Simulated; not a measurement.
# Mo3B2, PBE: a self-consistent calculation at fixed positions

Program: an electronic-structure code (development build), plane waves with its own PAW datasets. The cell is a known structure type with other elements put in, then strained and with its atoms displaced. It was generated, and needn't be a real material.

## Input

Lengths are in Å, energies in eV and positions fractional. Keys for the starting density, mixing and convergence are left out.

```yaml
crystal:
  lattice:
    - [-0.03313, -0.037586, 3.1603]
    - [3.651474, -2.39345, 1.570211]
    - [3.652431, 2.343458, -1.643867]
  atoms:
    - { symbol: Mo, position: [0.995512, 0.995606, 0.999525] }
    - { symbol: Mo, position: [0.472693, 0.718186, 0.693963] }
    - { symbol: Mo, position: [0.507161, 0.297939, 0.303689] }
    - { symbol: B, position: [0.80522, 0.683162, 0.315128] }
    - { symbol: B, position: [0.198331, 0.31043, 0.700271] }
kpoints:
  mp_grid: { grid: [7, 5, 5], shift: [0.0, 0.0, 0.0] }
magnetization:
  spin_polarized: false
scf:
  occupations: { method: fermi_dirac }
  lower_state_search: "off"
hamiltonian:
  pseudopotentials: { kind: paw }
  xc: pbe
basis:
  ecutwfc: 420
```

## Result

- Free energy: -15180.8592 eV per cell, -3036.1718 eV per atom (its zero depends on the PAW datasets)
- Energy extrapolated to zero smearing: -15180.8175 eV per cell
- Valence electrons: 48
- k-points at the start of the run: 88
- Spin: not polarised

Electrons near each atom are the smooth valence density's integral over a sphere (radii in Å: Mo 1.40, B 1.15). The spheres may overlap, only waves up to 11 Å⁻¹ are summed, and the values aren't ionic charges.

| Atom | Electrons |
|---|---|
| Mo 1 | 13.52 |
| Mo 2 | 13.04 |
| Mo 3 | 13.03 |
| B 4 | 3.40 |
| B 5 | 3.39 |

Long-wave Fourier components of the smooth valence density, as the integral over the cell of the density times exp(-iG·r), in electrons:

| h k l | d, Å | Re | Im |
|---|---|---|---|
| 0 1 0 | 3.977 | 3.48 | 0.49 |
| 0 0 1 | 3.926 | 1.83 | 0.04 |
| 0 1 1 | 3.651 | -2.41 | 0.85 |
| 1 0 -1 | 2.922 | 8.36 | 0.29 |
| 1 1 0 | 2.878 | 10.0 | 0.46 |
| 1 1 -1 | 2.651 | -5.66 | 0.35 |
| 1 0 0 | 2.593 | -5.61 | -0.64 |
| 0 1 -1 | 2.349 | 15.6 | -0.61 |
| 0 2 1 | 2.174 | 11.9 | -0.41 |
| 1 0 -2 | 2.155 | 13.7 | 0.56 |
| 0 1 2 | 2.149 | 12.4 | -0.09 |
| 1 -1 -1 | 2.140 | 13.9 | 0.91 |
| 1 2 0 | 2.135 | 13.4 | 0.13 |
| 1 1 1 | 2.090 | 12.1 | 0.40 |

This state isn't known to be the ground state.
